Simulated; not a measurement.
# OH, r2SCAN50: a self-consistent calculation at fixed positions

Program: an electronic-structure code (development build), plane waves with its own PAW datasets. The system is an isolated atom, molecule or cluster in a periodic box.

## Input

Lengths are in Å, energies in eV and positions fractional. Keys for the starting density, mixing and convergence are left out.

```yaml
crystal:
  lattice:
    - [8.950842, 0.0, 0.0]
    - [0.0, 9.942129, 0.0]
    - [0.0, 0.0, 9.314495]
  atoms:
    - { symbol: O, position: [0.480296901, 0.455380729, 0.513958793], spin: 1.0 }
    - { symbol: H, position: [0.519703099, 0.544619271, 0.486041207] }
kpoints:
  mp_grid: { grid: [1, 1, 1], shift: [0, 0, 0] }
magnetization:
  spin_polarized: true
scf:
  occupations: { method: gaussian, width: 0.0243 }
hamiltonian:
  pseudopotentials: { kind: paw }
  xc: r2scan50
basis:
  ecutwfc: 500
```

## Result

- Free energy: -580.9749 eV per cell, -290.4875 eV per atom (its zero depends on the PAW datasets)
- Valence electrons: 7
- k-points at the start of the run: 1
- Spin: collinear
- Total spin moment of the cell: about 1.0 μB

Electrons near each atom are the smooth valence density's integral over a sphere (radii in Å: O 0.95, H 0.66). The spheres may overlap, only waves up to 11 Å⁻¹ are summed, and the values aren't ionic charges. The spin moments are the program's own, from other spheres that don't overlap.

| Atom | Electrons | Spin moment, μB |
|---|---|---|
| O 1 | 5.51 | 0.34 |
| H 2 | 1.00 | -0.01 |

Long-wave Fourier components of the smooth valence density, as its integral over the cell times exp(-iG·r), in electrons:

| h k l | d, Å | Re | Im |
|---|---|---|---|
| 0 1 0 | 9.942 | -6.50 | -1.53 |
| 0 0 1 | 9.315 | -6.72 | 0.48 |
| 1 0 0 | 8.951 | -6.62 | -0.67 |
| 0 1 1 | 6.797 | 6.42 | 1.02 |
| 0 1 -1 | 6.797 | 6.07 | 1.91 |
| 1 1 0 | 6.652 | 5.95 | 2.07 |
| 1 -1 0 | 6.652 | 6.35 | -0.82 |
| 1 0 1 | 6.454 | 6.41 | 0.19 |
| 1 0 -1 | 6.454 | 6.31 | 1.11 |
| 1 1 1 | 5.413 | -5.93 | -1.58 |
| 1 1 -1 | 5.413 | -5.51 | -2.40 |
| 1 -1 1 | 5.413 | -5.99 | 1.22 |
| 1 -1 -1 | 5.413 | -6.22 | 0.35 |
| 0 2 0 | 4.971 | 5.18 | 2.64 |

This state isn't known to be the ground state.
